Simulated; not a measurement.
# Co2, PBEsol: a self-consistent calculation at fixed positions

Program: an electronic-structure code (development build), plane waves with its own PAW datasets. The cell is a known structure type with other elements put in, at an estimated volume. It was generated, and needn't be a real material.

## Input

Lengths are in Å, energies in eV and positions fractional. Keys for the starting density, mixing and convergence are left out.

```yaml
crystal:
  lattice:
    - [3.75415421, 1.83011605, 1.81878692]
    - [1.9042881, 3.63025664, 1.82967224]
    - [1.88619979, 1.81255647, 3.54156562]
  atoms:
    - { symbol: Co, position: [0.005445621, 0.958445937, 0.018975899], spin: 2.68, spin_axis: [-0.20206, -0.036, 0.97871] }
    - { symbol: Co, position: [0.482476975, 0.500113072, 0.501982625], spin: 2.68, spin_axis: [-0.1874, -0.24838, -0.95036] }
kpoints:
  mp_grid: { grid: [8, 8, 8], shift: [0.5, 0.5, 0.5] }
magnetization:
  noncollinear: true
  spin_orbit: false
scf:
  occupations: { method: gaussian, width: 0.107 }
hamiltonian:
  pseudopotentials: { kind: paw }
  xc: pbesol
basis:
  ecutwfc: 420
```

## Result

The moments were held by a constraint that the input above leaves out: spin_locking {"lock_directions": true}.

- Free energy: -10185.2831 eV per cell, -5092.6415 eV per atom (its zero depends on the PAW datasets)
- Energy extrapolated to zero smearing: -10185.2702 eV per cell
- Valence electrons: 34
- k-points at the start of the run: 256
- Spin: spinor wavefunctions
- Total spin moment of the cell: about (-0.5, -0.4, 0.0) μB

Electrons near each atom are the smooth valence density's integral over a sphere (radii in Å: Co 1.39). The spheres may overlap, only waves up to 11 Å⁻¹ are summed, and the values aren't ionic charges. The spin moments are the program's own, under a smooth weight round each atom that overlaps its neighbours', so an atom can show some of a neighbour's spin and they needn't add up to the total.

| Atom | Electrons | Spin moment (x, y, z), μB |
|---|---|---|
| Co 1 | 16.82 | -0.28, -0.05, 1.35 |
| Co 2 | 16.82 | -0.26, -0.34, -1.31 |

Long-wave Fourier components of the smooth valence density, as its integral over the cell times exp(-iG·r), in electrons:

| h k l | d, Å | Re | Im |
|---|---|---|---|
| 1 1 1 | 4.229 | -0.02 | 0.15 |
| 1 0 0 | 2.217 | 0.06 | -1.49 |
| 0 1 0 | 2.167 | -0.34 | 2.63 |
| 2 2 2 | 2.115 | 19.5 | 4.05 |
| 0 0 1 | 2.111 | -0.07 | -1.06 |
| 1 1 0 | 2.078 | 19.3 | 3.28 |
| 0 1 1 | 2.077 | 19.5 | 1.26 |
| 1 0 1 | 2.072 | 19.4 | -0.54 |
| 2 1 1 | 1.868 | 17.7 | 2.49 |
| 1 2 1 | 1.812 | 16.8 | 3.97 |
| 1 1 2 | 1.744 | 16.7 | 0.61 |
| 2 2 1 | 1.689 | -0.28 | 1.00 |
| 2 1 2 | 1.655 | 0.14 | -1.89 |
| 1 2 2 | 1.639 | -0.21 | 1.27 |
